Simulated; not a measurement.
# MnP, PBE +U with spin-orbit coupling: a self-consistent calculation at fixed positions

Program: an electronic-structure code (development build), plane waves with its own PAW datasets. The cell is a known structure type with other elements put in, at an estimated volume, with no exact symmetry. It was generated, and needn't be a real material.

## Input

Lengths are in Å, energies in eV and positions fractional. Keys for the starting density, mixing and convergence are left out.

```yaml
crystal:
  lattice:
    - [0.0, 2.73304853, 2.73304853]
    - [2.73304853, 0.0, 2.73304853]
    - [2.73304853, 2.73304853, 0.0]
  atoms:
    - { symbol: Mn, position: [0.997785694, 0.997260948, 0.010500143] }
    - { symbol: P, position: [0.251752123, 0.247604474, 0.245884038] }
kpoints:
  mp_grid: { grid: [6, 6, 6], shift: [0.0, 0.0, 0.0] }
magnetization:
  noncollinear: true
  spin_orbit: true
scf:
  occupations: { method: fermi_dirac }
hamiltonian:
  pseudopotentials: { kind: paw_fr }
  xc: pbe
  hubbard:
    projectors: all-electron-ortho-atomic
    sites: [{ species: Mn, l: d, u_eff: 6.95 }]
basis:
  ecutwfc: 420
```

## Result

- Free energy: -4648.0425 eV per cell, -2324.0212 eV per atom (its zero depends on the PAW datasets)
- Energy extrapolated to zero smearing: -4648.0212 eV per cell
- Valence electrons: 20
- k-points at the start of the run: 112
- Spin: spinor wavefunctions, with every site's spin moment under 0.01 μB

Electrons near each atom are the smooth valence density's integral over a sphere (radii in Å: Mn 1.40, P 1.39). The spheres may overlap, only waves up to 11 Å⁻¹ are summed, and the values aren't ionic charges.

| Atom | Electrons |
|---|---|
| Mn 1 | 14.44 |
| P 2 | 4.59 |

Eigenvalues of the Hubbard occupation matrices (spin and orbital together):

- Mn 1 3d: 0.04 0.04 0.12 0.12 0.85 0.85 0.86 0.86 0.96 0.96

Long-wave Fourier components of the smooth valence density, as the integral over the cell of the density times exp(-iG·r), in electrons:

| h k l | d, Å | Re | Im |
|---|---|---|---|
| 0 0 1 | 3.156 | 10.7 | -2.68 |
| 0 1 0 | 3.156 | 10.7 | -1.78 |
| 1 0 0 | 3.156 | 10.6 | -1.81 |
| 1 1 1 | 3.156 | 10.6 | 1.56 |
| 0 1 1 | 2.733 | 8.31 | -0.55 |
| 1 0 1 | 2.733 | 8.31 | -0.54 |
| 1 1 0 | 2.733 | 8.46 | 0.30 |
| 0 1 -1 | 1.933 | 7.54 | 0.61 |
| 1 0 -1 | 1.933 | 7.54 | 0.58 |
| 1 1 2 | 1.933 | 7.39 | -0.69 |
| 1 2 1 | 1.933 | 7.54 | -0.12 |
| 1 -1 0 | 1.933 | 7.42 | -0.03 |
| 2 1 1 | 1.933 | 7.53 | -0.15 |
| 1 1 -1 | 1.648 | 5.89 | 0.75 |

A later search on this cell and these settings reached a state 2123 meV per atom lower, so the state above isn't the ground state.
